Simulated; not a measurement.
# O4Nd4F4, PBE: a self-consistent calculation at fixed positions

Program: an electronic-structure code (development build), plane waves with its own PAW datasets. The cell is a slab in vacuum. It was generated, and needn't be a real material.

## Input

Lengths are in Å, energies in eV and positions fractional. Keys for the starting density, mixing and convergence are left out.

```yaml
crystal:
  lattice:
    - [3.909632, 0.0, 0.0]
    - [1.932466, 3.433177, 0.0]
    - [0.0, 0.0, 28.45183652]
  atoms:
    - { symbol: O, position: [0.995875, 0.017755, 0.35075188] }
    - { symbol: O, position: [0.70052, 0.778996, 0.58338285] }
    - { symbol: O, position: [0.666758, 0.740049, 0.41146596] }
    - { symbol: O, position: [0.341594, 0.442666, 0.64703859] }
    - { symbol: Nd, position: [0.00879, 0.02421, 0.43568386] }
    - { symbol: Nd, position: [0.666316, 0.756743, 0.66408434] }
    - { symbol: Nd, position: [0.6843, 0.670079, 0.32870333] }
    - { symbol: Nd, position: [0.328682, 0.417477, 0.56615345] }
    - { symbol: F, position: [0.340227, 0.378235, 0.29875049] }
    - { symbol: F, position: [0.974559, 0.114202, 0.52307953] }
    - { symbol: F, position: [0.330677, 0.410649, 0.47141264] }
    - { symbol: F, position: [0.974861, 0.148084, 0.70124951] }
kpoints:
  mp_grid: { grid: [5, 5, 1], shift: [0.0, 0.5, 0.0] }
magnetization:
  spin_polarized: false
scf:
  occupations: { method: fermi_dirac }
  lower_state_search: "off"
hamiltonian:
  pseudopotentials: { kind: paw }
  xc: pbe
efield:
  axis: 3
  dipole_correction: true
  amplitude: -0.286
basis:
  ecutwfc: 420
```

## Result

- Free energy: -34842.9116 eV per cell, -2903.5760 eV per atom (its zero depends on the PAW datasets)
- Energy extrapolated to zero smearing: -34841.7632 eV per cell
- Valence electrons: 108
- k-points at the start of the run: 13
- Spin: not polarised

Electrons near each atom are the smooth valence density's integral over a sphere (radii in Å: O 0.95, Nd 1.40, F 0.96). The spheres may overlap, only waves up to 11 Å⁻¹ are summed, and the values aren't ionic charges.

| Atom | Electrons |
|---|---|
| O 1 | 5.68 |
| O 2 | 5.73 |
| O 3 | 5.68 |
| O 4 | 5.72 |
| Nd 5 | 11.56 |
| Nd 6 | 11.63 |
| Nd 7 | 11.58 |
| Nd 8 | 11.64 |
| F 9 | 6.72 |
| F 10 | 6.71 |
| F 11 | 6.72 |
| F 12 | 6.70 |

Long-wave Fourier components of the smooth valence density, as its integral over the cell times exp(-iG·r), in electrons:

| h k l | d, Å | Re | Im |
|---|---|---|---|
| 0 0 1 | 28.452 | -74.5 | -0.58 |
| 0 0 2 | 14.226 | 8.60 | -0.22 |
| 0 0 3 | 9.484 | 27.4 | 1.43 |
| 0 0 4 | 7.113 | -13.8 | -0.94 |
| 0 0 5 | 5.690 | -12.7 | -1.45 |
| 0 0 6 | 4.742 | 12.4 | 3.23 |
| 0 0 7 | 4.064 | 12.3 | -2.21 |
| 0 0 8 | 3.557 | -30.0 | -0.65 |
| 0 1 0 | 3.433 | -2.83 | 1.02 |
| 0 1 1 | 3.409 | 2.97 | -0.30 |
| 0 1 -1 | 3.409 | -1.35 | 0.23 |
| 1 0 0 | 3.407 | 1.02 | 3.11 |
| 1 1 0 | 3.388 | 0.65 | 1.97 |
| 1 0 1 | 3.383 | -2.23 | -0.82 |

This state isn't known to be the ground state.
